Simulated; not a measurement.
# Ca4Ga4Pt4, a composed functional: a self-consistent calculation at fixed positions

Program: an electronic-structure code (development build), plane waves with its own PAW datasets. The cell is strained, with displaced atoms. It was generated, and needn't be a real material.

## Input

Lengths are in Å, energies in eV and positions fractional. Keys for the starting density, mixing and convergence are left out.

```yaml
crystal:
  lattice:
    - [7.294224, -0.159188, 0.07218]
    - [-0.098141, 4.332779, -0.032426]
    - [0.07631, -0.055605, 7.462802]
  atoms:
    - { symbol: Ca, position: [0.011124, 0.280573, 0.692704] }
    - { symbol: Ca, position: [0.49058, 0.745215, 0.182934] }
    - { symbol: Ca, position: [0.494049, 0.234016, 0.804736] }
    - { symbol: Ca, position: [0.962187, 0.75286, 0.325666] }
    - { symbol: Ga, position: [0.125238, 0.228008, 0.108049] }
    - { symbol: Ga, position: [0.333916, 0.782097, 0.57809] }
    - { symbol: Ga, position: [0.661057, 0.271783, 0.422848] }
    - { symbol: Ga, position: [0.828292, 0.767575, 0.91534] }
    - { symbol: Pt, position: [0.300935, 0.213981, 0.43593] }
    - { symbol: Pt, position: [0.207937, 0.756394, 0.876247] }
    - { symbol: Pt, position: [0.855338, 0.273005, 0.12035] }
    - { symbol: Pt, position: [0.687383, 0.801562, 0.585053] }
kpoints:
  mp_grid: { grid: [3, 4, 3], shift: [0.0, 0.5, 0.0] }
magnetization:
  spin_polarized: false
scf:
  occupations: { method: fermi_dirac, width: 0.0509 }
  lower_state_search: "off"
hamiltonian:
  pseudopotentials: { kind: paw }
  xc: { exchange: { b88: 0.11, slater: 0.89 }, correlation: pbesol }
basis:
  ecutwfc: 420
```

## Result

- Free energy: -70680.8894 eV per cell, -5890.0741 eV per atom (its zero depends on the PAW datasets)
- Energy extrapolated to zero smearing: -70680.8543 eV per cell
- Valence electrons: 164
- k-points at the start of the run: 18
- Spin: not polarised

Electrons near each atom are the smooth valence density's integral over a sphere (radii in Å: Ca 1.40, Ga 1.40, Pt 1.40). The spheres may overlap, only waves up to 11 Å⁻¹ are summed, and the values aren't ionic charges.

| Atom | Electrons |
|---|---|
| Ca 1 | 8.59 |
| Ca 2 | 8.47 |
| Ca 3 | 8.56 |
| Ca 4 | 8.70 |
| Ga 5 | 12.97 |
| Ga 6 | 12.73 |
| Ga 7 | 12.31 |
| Ga 8 | 12.06 |
| Pt 9 | 17.17 |
| Pt 10 | 17.00 |
| Pt 11 | 17.46 |
| Pt 12 | 17.13 |

Long-wave Fourier components of the smooth valence density, as the integral over the cell of the density times exp(-iG·r), in electrons:

| h k l | d, Å | Re | Im |
|---|---|---|---|
| 0 0 1 | 7.461 | -7.78 | 1.49 |
| 1 0 0 | 7.288 | 4.47 | -0.83 |
| 1 0 1 | 5.265 | 34.8 | -5.66 |
| 1 0 -1 | 5.163 | 21.1 | 7.61 |
| 0 1 0 | 4.329 | 8.81 | -0.15 |
| 1 -1 0 | 3.796 | -2.38 | 3.58 |
| 0 1 -1 | 3.768 | 20.3 | -1.72 |
| 0 0 2 | 3.731 | 15.9 | -2.75 |
| 0 1 1 | 3.722 | -30.7 | 5.08 |
| 1 1 0 | 3.652 | -5.27 | -10.9 |
| 2 0 0 | 3.644 | -23.0 | 5.97 |
| 1 -1 1 | 3.415 | -3.85 | 2.21 |
| 1 -1 -1 | 3.353 | -6.89 | 9.67 |
| 1 0 2 | 3.348 | 3.90 | -3.92 |

This state isn't known to be the ground state.
